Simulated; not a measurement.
# DyTe, r2SCAN +U with spin-orbit coupling: a self-consistent calculation at fixed positions

Program: an electronic-structure code (development build), plane waves with its own PAW datasets. The cell is a known structure type with other elements put in, at an estimated volume. It was generated, and needn't be a real material.

## Input

Lengths are in Å, energies in eV and positions fractional. Keys for the starting density, mixing and convergence are left out.

```yaml
crystal:
  lattice:
    - [0.0, 3.16429639, 3.16429639]
    - [3.16429639, 0.0, 3.16429639]
    - [3.16429639, 3.16429639, 0.0]
  atoms:
    - { symbol: Dy, position: [0.0, 0.0, 0.0] }
    - { symbol: Te, position: [0.5, 0.5, 0.5] }
kpoints:
  mp_grid: { grid: [5, 5, 5], shift: [0.0, 0.0, 0.0] }
magnetization:
  noncollinear: true
  spin_orbit: true
scf:
  occupations: { method: fermi_dirac, width: 0.0387 }
hamiltonian:
  pseudopotentials: { kind: paw_fr }
  xc: r2scan
  hubbard:
    projectors: all-electron-ortho-atomic
    sites: [{ species: Dy, l: f, u_eff: 2.96 }]
basis:
  ecutwfc: 500
```

## Result

- Free energy: -17579.8369 eV per cell, -8789.9184 eV per atom (its zero depends on the PAW datasets)
- Energy extrapolated to zero smearing: -17579.8316 eV per cell
- Valence electrons: 36
- k-points at the start of the run: 63 (the crystal's symmetry wasn't imposed)
- Spin: spinor wavefunctions, with every site's spin moment under 0.01 μB

Electrons near each atom are the smooth valence density's integral over a sphere (radii in Å: Dy 1.40, Te 1.40). The spheres may overlap, only waves up to 11 Å⁻¹ are summed, and the values aren't ionic charges.

| Atom | Electrons |
|---|---|
| Dy 1 | 17.87 |
| Te 2 | 14.33 |

Eigenvalues of the Hubbard occupation matrices (spin and orbital together):

- Dy 1 4f: 0.00 0.00 0.00 0.00 0.94 0.94 0.99 0.99 1.00 1.00 1.00 1.00 1.00 1.00

Long-wave Fourier components of the smooth valence density, as its integral over the cell times exp(-iG·r), in electrons:

| h k l | d, Å | Re | Im |
|---|---|---|---|
| 0 1 0 | 3.654 | 3.32 | 0.00 |
| 1 0 0 | 3.654 | 3.32 | 0.00 |
| 1 1 1 | 3.654 | 3.32 | 0.00 |
| 0 0 1 | 3.654 | 3.32 | 0.00 |
| 0 1 1 | 3.164 | 23.1 | 0.00 |
| 1 0 1 | 3.164 | 23.1 | 0.00 |
| 1 1 0 | 3.164 | 23.1 | 0.00 |
| 1 1 2 | 2.237 | 16.9 | 0.00 |
| 1 2 1 | 2.237 | 16.9 | 0.00 |
| 1 -1 0 | 2.237 | 16.8 | 0.00 |
| 2 1 1 | 2.237 | 16.9 | 0.00 |
| 0 1 -1 | 2.237 | 16.8 | 0.00 |
| 1 0 -1 | 2.237 | 16.8 | 0.00 |
| 0 2 1 | 1.908 | 2.78 | 0.00 |

A later search on this cell and these settings reached a lower state, so the state above isn't the ground state. An open f shell has many self-consistent states, and a run often ends in a higher one.
